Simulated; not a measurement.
# Be2Br4, PBE: a self-consistent calculation at fixed positions

Program: an electronic-structure code (development build), plane waves with its own PAW datasets. The cell is a crystal's, with a point defect. It was generated, and needn't be a real material.

## Input

Lengths are in Å, energies in eV and positions fractional. Keys for the starting density, mixing and convergence are left out.

```yaml
crystal:
  lattice:
    - [0.003888, -0.005262, 5.635606]
    - [5.653035, -0.006976, 0.003906]
    - [2.818057, 5.289894, -2.820789]
  atoms:
    - { symbol: Be, position: [0.124368, 0.083206, 0.242465] }
    - { symbol: Br, position: [0.931319, 0.907183, 0.783454] }
    - { symbol: Br, position: [0.384087, 0.329225, 0.749968] }
    - { symbol: Br, position: [0.621486, 0.678942, 0.234924] }
    - { symbol: Be, position: [0.21666, 0.005758, 0.998971] }
    - { symbol: Br, position: [0.756105, 0.01623, 0.98155] }
kpoints:
  mp_grid: { grid: [4, 4, 4], shift: [0.0, 0.0, 0.5] }
magnetization:
  spin_polarized: false
scf:
  occupations: { method: methfessel_paxton, width: 0.1961 }
  lower_state_search: "off"
hamiltonian:
  pseudopotentials: { kind: paw }
  xc: pbe
total_charge: 1
basis:
  ecutwfc: 420
```

## Result

- Free energy: -11313.5558 eV per cell, -1885.5926 eV per atom (its zero depends on the PAW datasets)
- Energy extrapolated to zero smearing: -11313.5534 eV per cell
- Valence electrons: 31
- k-points at the start of the run: 32
- Spin: not polarised

Electrons near each atom are the smooth valence density's integral over a sphere (radii in Å: Be 1.31, Br 1.40). The spheres may overlap, only waves up to 11 Å⁻¹ are summed, and the values aren't ionic charges.

| Atom | Electrons |
|---|---|
| Be 1 | 1.36 |
| Br 2 | 6.34 |
| Br 3 | 6.16 |
| Br 4 | 6.10 |
| Be 5 | 2.28 |
| Br 6 | 6.62 |

Long-wave Fourier components of the smooth valence density, as its integral over the cell times exp(-iG·r), in electrons:

| h k l | d, Å | Re | Im |
|---|---|---|---|
| 0 0 1 | 5.291 | 8.00 | 4.45 |
| 0 1 0 | 4.991 | 6.56 | 1.89 |
| 0 1 1 | 4.981 | 12.5 | 3.81 |
| 1 0 -1 | 4.978 | -2.25 | 0.54 |
| 1 0 0 | 4.970 | -1.71 | 5.08 |
| 1 1 0 | 3.994 | 0.93 | 5.86 |
| 1 -1 -1 | 3.988 | -1.34 | -0.21 |
| 1 1 -1 | 3.192 | 10.3 | 0.69 |
| 1 -1 0 | 3.186 | 9.47 | 1.74 |
| 1 -1 -2 | 3.184 | -8.59 | 2.62 |
| 1 1 1 | 3.183 | -8.38 | 4.34 |
| 0 1 -1 | 2.996 | 0.25 | -1.79 |
| 1 0 -2 | 2.992 | 2.66 | 0.07 |
| 0 1 2 | 2.989 | 2.77 | -0.02 |

This state isn't known to be the ground state.
